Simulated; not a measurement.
# Ru3La, PBE: a self-consistent calculation at fixed positions

Program: an electronic-structure code (development build), plane waves with its own PAW datasets. The cell is a known structure type with other elements put in, at an estimated volume. It was generated, and needn't be a real material.

## Input

Lengths are in Å, energies in eV and positions fractional. Keys for the starting density, mixing and convergence are left out.

```yaml
crystal:
  lattice:
    - [0.0, 3.662779, 3.662779]
    - [3.662779, 0.0, 3.662779]
    - [3.662779, 3.662779, 0.0]
  atoms:
    - { symbol: Ru, position: [0.5, 0.5, 0.5] }
    - { symbol: La, position: [0.0, 0.0, 0.0] }
    - { symbol: Ru, position: [0.25, 0.25, 0.25] }
    - { symbol: Ru, position: [0.75, 0.75, 0.75] }
kpoints:
  mp_grid: { grid: [4, 4, 4], shift: [0.0, 0.0, 0.0] }
magnetization:
  spin_polarized: false
scf:
  occupations: { method: fermi_dirac }
  lower_state_search: "off"
hamiltonian:
  pseudopotentials: { kind: paw }
  xc: pbe
basis:
  ecutwfc: 420
```

## Result

- Free energy: -23881.5187 eV per cell, -5970.3797 eV per atom (its zero depends on the PAW datasets)
- Energy extrapolated to zero smearing: -23881.3012 eV per cell
- Valence electrons: 59
- k-points at the start of the run: 8
- Spin: not polarised

Electrons near each atom are the smooth valence density's integral over a sphere (radii in Å: Ru 1.40, La 1.40). The spheres may overlap, only waves up to 11 Å⁻¹ are summed, and the values aren't ionic charges.

| Atom | Electrons |
|---|---|
| Ru 1 | 14.53 |
| La 2 | 8.20 |
| Ru 3 | 14.67 |
| Ru 4 | 14.67 |

Long-wave Fourier components of the smooth valence density, as its integral over the cell times exp(-iG·r), in electrons:

| h k l | d, Å | Re | Im |
|---|---|---|---|
| 1 1 1 | 4.229 | -5.93 | 0.00 |
| 0 1 0 | 4.229 | -5.93 | 0.00 |
| 1 0 0 | 4.229 | -5.93 | 0.00 |
| 0 0 1 | 4.229 | -5.93 | 0.00 |
| 0 1 1 | 3.663 | -5.94 | 0.00 |
| 1 0 1 | 3.663 | -5.94 | 0.00 |
| 1 1 0 | 3.663 | -5.94 | 0.00 |
| 0 1 -1 | 2.590 | 27.7 | 0.00 |
| 1 0 -1 | 2.590 | 27.7 | 0.00 |
| 1 1 2 | 2.590 | 27.7 | 0.00 |
| 1 2 1 | 2.590 | 27.7 | 0.00 |
| 1 -1 0 | 2.590 | 27.7 | 0.00 |
| 2 1 1 | 2.590 | 27.7 | 0.00 |
| 0 1 2 | 2.209 | -4.68 | 0.00 |

This state isn't known to be the ground state.
